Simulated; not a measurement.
# K4Ni2O4, a composed functional: a self-consistent calculation at fixed positions

Program: an electronic-structure code (development build), plane waves with its own PAW datasets. The cell is strained, with displaced atoms. It was generated, and needn't be a real material.

## Input

Lengths are in Å, energies in eV and positions fractional. Keys for the starting density, mixing and convergence are left out.

```yaml
crystal:
  lattice:
    - [-0.000132, 7.998308, 0.000222]
    - [4.000334, -6.6e-05, -0.000185]
    - [2.000435, 1.999364, -6.494251]
  atoms:
    - { symbol: K, position: [0.329319, 0.665938, 0.68347] }
    - { symbol: K, position: [0.828916, 0.665026, 0.681349] }
    - { symbol: K, position: [0.171387, 0.339787, 0.31012] }
    - { symbol: K, position: [0.673884, 0.362529, 0.309255] }
    - { symbol: Ni, position: [0.000509, 0.992068, 0.002459] }
    - { symbol: Ni, position: [0.500468, 0.987995, 0.998311] }
    - { symbol: O, position: [0.429945, 0.87893, 0.260809] }
    - { symbol: O, position: [0.93524, 0.870246, 0.263719] }
    - { symbol: O, position: [0.068394, 0.130355, 0.739223] }
    - { symbol: O, position: [0.574145, 0.14528, 0.738227] }
kpoints:
  mp_grid: { grid: [3, 5, 3], shift: [0.5, 0.5, 0.0] }
magnetization:
  spin_polarized: false
scf:
  occupations: { method: gaussian, width: 0.0477 }
  lower_state_search: "off"
hamiltonian:
  pseudopotentials: { kind: paw }
  xc: { exchange: r2scan, correlation: pbesol }
basis:
  ecutwfc: 500
```

## Result

- Free energy: -20162.6418 eV per cell, -2016.2642 eV per atom (its zero depends on the PAW datasets)
- Energy extrapolated to zero smearing: -20162.6210 eV per cell
- Valence electrons: 96
- k-points at the start of the run: 23
- Spin: not polarised

Electrons near each atom are the smooth valence density's integral over a sphere (radii in Å: K 1.40, Ni 1.38, O 0.95). The spheres may overlap, only waves up to 11 Å⁻¹ are summed, and the values aren't ionic charges.

| Atom | Electrons |
|---|---|
| K 1 | 7.85 |
| K 2 | 7.86 |
| K 3 | 7.86 |
| K 4 | 7.85 |
| Ni 5 | 18.57 |
| Ni 6 | 18.59 |
| O 7 | 5.65 |
| O 8 | 5.66 |
| O 9 | 5.64 |
| O 10 | 5.66 |

Long-wave Fourier components of the smooth valence density, as its integral over the cell times exp(-iG·r), in electrons:

| h k l | d, Å | Re | Im |
|---|---|---|---|
| 1 0 0 | 7.644 | 0.28 | 0.07 |
| 0 0 1 | 6.494 | 19.9 | -0.37 |
| 1 0 1 | 5.875 | -0.46 | -0.66 |
| 1 0 -1 | 4.357 | 0.12 | 0.37 |
| 0 1 1 | 3.823 | 30.3 | 1.54 |
| 0 1 0 | 3.823 | 30.3 | 2.06 |
| 2 0 0 | 3.822 | 29.6 | -0.35 |
| 2 0 1 | 3.822 | 31.1 | -0.85 |
| 1 -1 0 | 3.544 | 0.63 | -0.64 |
| 1 1 1 | 3.544 | -0.80 | 0.35 |
| 1 0 2 | 3.366 | 0.01 | -0.47 |
| 1 -1 -1 | 3.307 | 0.17 | 1.31 |
| 1 1 0 | 3.307 | 0.40 | -1.08 |
| 0 0 2 | 3.247 | -6.05 | -0.77 |

This state isn't known to be the ground state.
